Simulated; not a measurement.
# S6Ni6Pd2, PBE +U: a self-consistent calculation at fixed positions

Program: an electronic-structure code (development build), plane waves with its own PAW datasets. The cell is a slab in vacuum. It was generated, and needn't be a real material.

## Input

Lengths are in Å, energies in eV and positions fractional. Keys for the starting density, mixing and convergence are left out.

```yaml
crystal:
  lattice:
    - [4.059444, 0.0, 0.0]
    - [1.981403, 12.400383, 0.0]
    - [0.0, 0.0, 14.18565]
  atoms:
    - { symbol: S, position: [0.989562, 0.005986, 0.108055] }
    - { symbol: Ni, position: [0.035983, 0.939279, 0.277201], spin: 2.0 }
    - { symbol: Ni, position: [0.505221, 0.893912, 0.128913], spin: 2.0 }
    - { symbol: Ni, position: [0.95312, 0.133016, 0.237786], spin: 2.0 }
    - { symbol: Ni, position: [0.415223, 0.145213, 0.105297], spin: 2.0 }
    - { symbol: S, position: [0.295724, 0.494361, 0.04304] }
    - { symbol: S, position: [0.735275, 0.533076, 0.181534] }
    - { symbol: S, position: [0.082648, 0.808255, 0.146883] }
    - { symbol: S, position: [0.908429, 0.204129, 0.069993] }
    - { symbol: Ni, position: [0.188502, 0.630882, 0.15954], spin: -2.0 }
    - { symbol: Ni, position: [0.786938, 0.405482, 0.045735], spin: -2.0 }
    - { symbol: Pd, position: [0.29534, 0.350422, 0.209685], spin: -1.0 }
    - { symbol: Pd, position: [0.654765, 0.70136, 0.025426], spin: -1.0 }
    - { symbol: S, position: [0.505112, 0.061321, 0.249751] }
kpoints:
  mp_grid: { grid: [5, 2, 1], shift: [0.5, 0.0, 0.0] }
magnetization:
  spin_polarized: true
scf:
  occupations: { method: fermi_dirac }
hamiltonian:
  pseudopotentials: { kind: paw }
  xc: pbe
  hubbard:
    projectors: all-electron-ortho-atomic
    sites:
      - { species: Ni, l: d, u_eff: 1.28 }
      - { species: Pd, l: d, u_eff: 2.62 }
total_charge: 1
basis:
  ecutwfc: 420
```

## Result

- Free energy: -54384.9581 eV per cell, -3884.6399 eV per atom (its zero depends on the PAW datasets)
- Energy extrapolated to zero smearing: -54384.7525 eV per cell
- Valence electrons: 179
- k-points at the start of the run: 6
- Spin: collinear
- Total spin moment of the cell: about 0.7 μB

Electrons near each atom are the smooth valence density's integral over a sphere (radii in Å: S 1.32, Ni 1.38, Pd 1.40). The spheres may overlap, only waves up to 11 Å⁻¹ are summed, and the values aren't ionic charges. The spin moments are the program's own, from other spheres that don't overlap.

| Atom | Electrons | Spin moment, μB |
|---|---|---|
| S 1 | 5.26 | -0.01 |
| Ni 2 | 17.21 | 0.77 |
| Ni 3 | 17.59 | 0.22 |
| Ni 4 | 17.69 | -0.36 |
| Ni 5 | 17.76 | -0.14 |
| S 6 | 5.23 | -0.02 |
| S 7 | 5.09 | 0.04 |
| S 8 | 5.42 | 0.04 |
| S 9 | 5.35 | -0.03 |
| Ni 10 | 17.56 | 0.36 |
| Ni 11 | 17.42 | -0.31 |
| Pd 12 | 16.91 | -0.04 |
| Pd 13 | 16.92 | 0.14 |
| S 14 | 5.42 | 0.01 |

Long-wave Fourier components of the smooth valence density, as its integral over the cell times exp(-iG·r), in electrons:

| h k l | d, Å | Re | Im |
|---|---|---|---|
| 0 0 1 | 14.186 | 93.8 | -121 |
| 0 1 0 | 12.400 | 13.9 | -5.50 |
| 0 1 1 | 9.336 | -21.7 | -20.4 |
| 0 1 -1 | 9.336 | -3.04 | 26.7 |
| 0 0 2 | 7.093 | -22.3 | -88.8 |
| 0 2 0 | 6.200 | 6.97 | -4.96 |
| 0 1 2 | 6.157 | -31.6 | 15.4 |
| 0 1 -2 | 6.157 | -30.4 | 9.40 |
| 0 2 1 | 5.681 | -10.6 | -16.5 |
| 0 2 -1 | 5.681 | -3.74 | 6.07 |
| 0 0 3 | 4.729 | -23.1 | -13.0 |
| 0 2 2 | 4.668 | -23.0 | 5.87 |
| 0 2 -2 | 4.668 | -6.98 | -3.68 |
| 0 1 3 | 4.418 | 3.51 | 15.1 |

This state isn't known to be the ground state.
